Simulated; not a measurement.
# Cl5CdTi2, revPBE with spin-orbit coupling: a self-consistent calculation at fixed positions

Program: an electronic-structure code (development build), plane waves with its own PAW datasets. The cell is a crystal's, with a point defect. It was generated, and needn't be a real material.

## Input

Lengths are in Å, energies in eV and positions fractional. Keys for the starting density, mixing and convergence are left out.

```yaml
crystal:
  lattice:
    - [6.224226, 0.102066, -0.077137]
    - [-3.023721, 5.280762, 0.00877]
    - [-3.156192, 1.693427, 6.110544]
  atoms:
    - { symbol: Cl, position: [0.732601, 0.931043, 0.213875] }
    - { symbol: Cl, position: [0.057669, 0.529994, 0.233511] }
    - { symbol: Cl, position: [0.461317, 0.259993, 0.279419] }
    - { symbol: Cl, position: [0.267356, 0.052891, 0.754712] }
    - { symbol: Cl, position: [0.90996, 0.431231, 0.754561] }
    - { symbol: Cd, position: [0.551736, 0.728541, 0.757742] }
    - { symbol: Ti, position: [0.311991, 0.656709, 0.007631], spin: 1, spin_axis: [-0.44561, 0.23909, 0.86271] }
    - { symbol: Ti, position: [0.659485, 0.322755, 0.994923], spin: -1, spin_axis: [-0.44561, 0.23909, 0.86271] }
kpoints:
  mp_grid: { grid: [4, 4, 3], shift: [0.0, 0.0, 0.5] }
magnetization:
  noncollinear: true
  spin_orbit: true
scf:
  occupations: { method: fermi_dirac }
hamiltonian:
  pseudopotentials: { kind: paw_fr }
  xc: revpbe
total_charge: -1
basis:
  ecutwfc: 420
```

## Result

- Free energy: -18681.9353 eV per cell, -2335.2419 eV per atom (its zero depends on the PAW datasets)
- Energy extrapolated to zero smearing: -18681.8570 eV per cell
- Valence electrons: 80
- k-points at the start of the run: 48
- Spin: spinor wavefunctions
- Total spin moment of the cell: about (-2.5, -3.0, -0.8) μB

Electrons near each atom are the smooth valence density's integral over a sphere (radii in Å: Cl 1.28, Cd 1.40, Ti 1.40). The spheres may overlap, only waves up to 11 Å⁻¹ are summed, and the values aren't ionic charges. The spin moments are the program's own, under a smooth weight round each atom that overlaps its neighbours', so an atom can show some of a neighbour's spin and they needn't add up to the total.

| Atom | Electrons | Spin moment (x, y, z), μB |
|---|---|---|
| Cl 1 | 6.33 | -0.04, -0.05, -0.01 |
| Cl 2 | 6.35 | -0.04, -0.05, -0.01 |
| Cl 3 | 6.26 | -0.01, -0.02, -0.01 |
| Cl 4 | 6.32 | -0.04, -0.04, -0.01 |
| Cl 5 | 6.30 | -0.03, -0.04, -0.01 |
| Cd 6 | 18.84 | -0.07, -0.08, -0.02 |
| Ti 7 | 11.04 | -0.83, -0.98, -0.25 |
| Ti 8 | 11.07 | -0.79, -1.01, -0.25 |

Long-wave Fourier components of the smooth valence density, as its integral over the cell times exp(-iG·r), in electrons:

| h k l | d, Å | Re | Im |
|---|---|---|---|
| 0 0 1 | 6.080 | 22.8 | 12.0 |
| 1 0 0 | 5.185 | -22.0 | 4.37 |
| 0 1 0 | 5.130 | -12.7 | 10.0 |
| 1 -1 -1 | 5.108 | -3.08 | -2.88 |
| 1 0 -1 | 4.734 | -6.56 | 11.9 |
| 0 1 1 | 4.581 | -22.7 | 0.51 |
| 1 -1 0 | 4.550 | -8.57 | 9.54 |
| 0 1 -1 | 3.483 | 4.85 | 2.66 |
| 1 -1 -2 | 3.483 | -13.7 | -10.6 |
| 1 0 1 | 3.453 | -8.74 | -9.76 |
| 1 1 0 | 3.130 | 2.99 | -9.05 |
| 2 -1 -1 | 3.110 | -4.92 | 8.64 |
| 1 0 -2 | 3.070 | 3.48 | -1.33 |
| 1 -2 -1 | 3.042 | 0.13 | -7.80 |

This state isn't known to be the ground state.
